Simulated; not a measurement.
# S4GaInCd, BLYP: a self-consistent calculation at fixed positions

Program: an electronic-structure code (development build), plane waves with its own PAW datasets. The cell matches entry 1538374 of the Crystallography Open Database, at 1.009 times its volume per atom.

## Input

Lengths are in Å, energies in eV and positions fractional. Keys for the starting density, mixing and convergence are left out.

```yaml
crystal:
  lattice:
    - [3.926289, 0.0, 0.0]
    - [-1.963145, 3.400267, 0.0]
    - [0.0, 0.0, 12.761694]
  atoms:
    - { symbol: S, position: [0.0, 0.0, 0.342] }
    - { symbol: S, position: [0.3333, 0.6667, 0.102] }
    - { symbol: Ga, position: [0.3333, 0.6667, 0.286] }
    - { symbol: In, position: [0.3333, 0.6667, 0.804] }
    - { symbol: Cd, position: [0.0, 0.0, 0.537] }
    - { symbol: S, position: [0.6667, 0.3333, 0.923] }
    - { symbol: S, position: [0.3333, 0.6667, 0.611] }
kpoints:
  mp_grid: { grid: [5, 5, 2], shift: [0.0, 0.0, 0.0] }
magnetization:
  spin_polarized: false
scf:
  occupations: { method: gaussian, width: 0.1235 }
  lower_state_search: "off"
hamiltonian:
  pseudopotentials: { kind: paw }
  xc: blyp
basis:
  ecutwfc: 420
```

## Result

- Free energy: -21304.5019 eV per cell, -3043.5003 eV per atom (its zero depends on the PAW datasets)
- Energy extrapolated to zero smearing: -21304.4797 eV per cell
- Valence electrons: 70
- k-points at the start of the run: 18
- Spin: not polarised

Electrons near each atom are the smooth valence density's integral over a sphere (radii in Å: S 1.32, Ga 1.40, In 1.40, Cd 1.40). The spheres may overlap, only waves up to 11 Å⁻¹ are summed, and the values aren't ionic charges.

| Atom | Electrons |
|---|---|
| S 1 | 5.44 |
| S 2 | 5.04 |
| Ga 3 | 12.11 |
| In 4 | 11.39 |
| Cd 5 | 18.91 |
| S 6 | 5.06 |
| S 7 | 5.51 |

Long-wave Fourier components of the smooth valence density, as the integral over the cell of the density times exp(-iG·r), in electrons:

| h k l | d, Å | Re | Im |
|---|---|---|---|
| 0 0 1 | 12.762 | -15.3 | 2.02 |
| 0 0 2 | 6.381 | 0.09 | 2.82 |
| 0 0 3 | 4.254 | -9.05 | 16.4 |
| 1 0 0 | 3.400 | 4.02 | -18.3 |
| 0 1 0 | 3.400 | 4.02 | 18.3 |
| 1 -1 0 | 3.400 | 4.01 | 18.3 |
| 1 0 1 | 3.286 | -19.6 | 2.49 |
| 1 0 -1 | 3.286 | -14.7 | 1.12 |
| 0 1 1 | 3.286 | -14.7 | -1.12 |
| 0 1 -1 | 3.286 | -19.6 | -2.49 |
| 1 -1 1 | 3.286 | -14.7 | -1.12 |
| 1 -1 -1 | 3.286 | -19.6 | -2.48 |
| 0 0 4 | 3.190 | 7.25 | -28.4 |
| 0 1 2 | 3.001 | 15.5 | -18.8 |

This state isn't known to be the ground state.
